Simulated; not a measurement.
# Hf2Ge4, BLYP: a self-consistent calculation at fixed positions

Program: an electronic-structure code (development build), plane waves with its own PAW datasets. The cell is strained, with displaced atoms. It was generated, and needn't be a real material.

## Input

Lengths are in Å, energies in eV and positions fractional. Keys for the starting density, mixing and convergence are left out.

```yaml
crystal:
  lattice:
    - [3.9226, -0.022058, -0.010169]
    - [2.004672, -7.694653, -0.037267]
    - [0.010074, -0.016215, -3.827663]
  atoms:
    - { symbol: Hf, position: [0.071138, 0.791177, 0.711694] }
    - { symbol: Hf, position: [0.903943, 0.187255, 0.208813] }
    - { symbol: Ge, position: [0.81223, 0.488718, 0.702476] }
    - { symbol: Ge, position: [0.265344, 0.48971, 0.249014] }
    - { symbol: Ge, position: [0.429167, 0.1072, 0.757862] }
    - { symbol: Ge, position: [0.581831, 0.870853, 0.271931] }
kpoints:
  mp_grid: { grid: [5, 3, 5], shift: [0.5, 0.5, 0.0] }
magnetization:
  spin_polarized: false
scf:
  occupations: { method: fermi_dirac }
  lower_state_search: "off"
hamiltonian:
  pseudopotentials: { kind: paw }
  xc: blyp
basis:
  ecutwfc: 420
```

## Result

- Free energy: -48711.8379 eV per cell, -8118.6397 eV per atom (its zero depends on the PAW datasets)
- Energy extrapolated to zero smearing: -48711.8083 eV per cell
- Valence electrons: 108
- k-points at the start of the run: 38
- Spin: not polarised

Electrons near each atom are the smooth valence density's integral over a sphere (radii in Å: Hf 1.40, Ge 1.40). The spheres may overlap, only waves up to 11 Å⁻¹ are summed, and the values aren't ionic charges.

| Atom | Electrons |
|---|---|
| Hf 1 | 24.03 |
| Hf 2 | 23.96 |
| Ge 3 | 13.02 |
| Ge 4 | 13.01 |
| Ge 5 | 13.23 |
| Ge 6 | 13.23 |

Long-wave Fourier components of the smooth valence density, as its integral over the cell times exp(-iG·r), in electrons:

| h k l | d, Å | Re | Im |
|---|---|---|---|
| 0 1 0 | 7.683 | 8.57 | 0.61 |
| 0 2 0 | 3.841 | -7.89 | -1.07 |
| 0 0 1 | 3.828 | -3.77 | -0.30 |
| 1 1 0 | 3.811 | 5.37 | 4.20 |
| 1 0 0 | 3.790 | 18.0 | 2.61 |
| 0 1 1 | 3.438 | -17.3 | -10.8 |
| 0 1 -1 | 3.414 | 23.5 | -9.16 |
| 1 2 0 | 3.131 | -21.2 | -4.33 |
| 1 -1 0 | 3.097 | -16.5 | 1.49 |
| 0 2 1 | 2.723 | -2.87 | -7.53 |
| 1 1 1 | 2.710 | -5.11 | -8.35 |
| 0 2 -1 | 2.700 | -1.12 | -6.41 |
| 1 0 1 | 2.697 | 6.34 | 5.77 |
| 1 1 -1 | 2.691 | 10.2 | 4.09 |

This state isn't known to be the ground state.
